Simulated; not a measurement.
# GdBi2O4ISb, a composed functional: a self-consistent calculation at fixed positions

Program: an electronic-structure code (development build), plane waves with its own PAW datasets. The cell is a crystal's, with a point defect. It was generated, and needn't be a real material.

## Input

Lengths are in Å, energies in eV and positions fractional. Keys for the starting density, mixing and convergence are left out.

```yaml
crystal:
  lattice:
    - [4.13365, 0.001386, 8.4e-05]
    - [0.001386, 4.151142, -0.010517]
    - [0.000205, -0.025661, 10.167529]
  atoms:
    - { symbol: Gd, position: [0.996684, 0.976904, 0.014151] }
    - { symbol: Bi, position: [0.460762, 0.53473, 0.752038] }
    - { symbol: Bi, position: [0.530951, 0.494767, 0.262951] }
    - { symbol: O, position: [0.577987, 0.044696, 0.850536] }
    - { symbol: O, position: [0.007382, 0.471221, 0.873601] }
    - { symbol: O, position: [0.514052, 0.95682, 0.153435] }
    - { symbol: O, position: [0.006419, 0.531095, 0.154807] }
    - { symbol: I, position: [0.001965, 0.920092, 0.484356] }
    - { symbol: Sb, position: [0.185312, 0.947275, 0.286477] }
kpoints:
  mp_grid: { grid: [4, 4, 2], shift: [0.5, 0.0, 0.5] }
magnetization:
  spin_polarized: false
scf:
  occupations: { method: cold, width: 0.0154 }
hamiltonian:
  pseudopotentials: { kind: paw }
  xc: { exchange: r2scan, correlation: pbesol }
basis:
  ecutwfc: 500
```

## Result

- Free energy: -50518.6596 eV per cell, -5613.1844 eV per atom (its zero depends on the PAW datasets)
- Energy extrapolated to zero smearing: -50518.6597 eV per cell
- Valence electrons: 104
- k-points at the start of the run: 16
- Spin: not polarised

Electrons near each atom are the smooth valence density's integral over a sphere (radii in Å: Gd 1.40, Bi 1.40, O 0.95, I 1.40, Sb 1.40). The spheres may overlap, only waves up to 11 Å⁻¹ are summed, and the values aren't ionic charges.

| Atom | Electrons |
|---|---|
| Gd 1 | 15.79 |
| Bi 2 | 12.53 |
| Bi 3 | 13.17 |
| O 4 | 5.61 |
| O 5 | 5.61 |
| O 6 | 5.88 |
| O 7 | 5.71 |
| I 8 | 15.58 |
| Sb 9 | 14.38 |

Long-wave Fourier components of the smooth valence density, as its integral over the cell times exp(-iG·r), in electrons:

| h k l | d, Å | Re | Im |
|---|---|---|---|
| 0 0 1 | 10.167 | 11.0 | -17.6 |
| 0 0 2 | 5.084 | -11.7 | 8.26 |
| 0 1 0 | 4.151 | 14.1 | 13.4 |
| 1 0 0 | 4.134 | 10.8 | -7.97 |
| 0 1 -1 | 3.850 | -5.66 | 6.26 |
| 0 1 1 | 3.836 | 5.03 | -16.0 |
| 1 0 1 | 3.829 | -5.62 | -2.39 |
| 1 0 -1 | 3.829 | 8.00 | 10.0 |
| 0 0 3 | 3.389 | -8.97 | 3.68 |
| 0 1 -2 | 3.223 | 25.3 | 0.16 |
| 0 1 2 | 3.207 | 29.4 | 4.07 |
| 1 0 2 | 3.207 | 37.5 | 8.40 |
| 1 0 -2 | 3.207 | 33.4 | 6.54 |
| 1 1 0 | 2.930 | 23.7 | 1.65 |

This state isn't known to be the ground state.
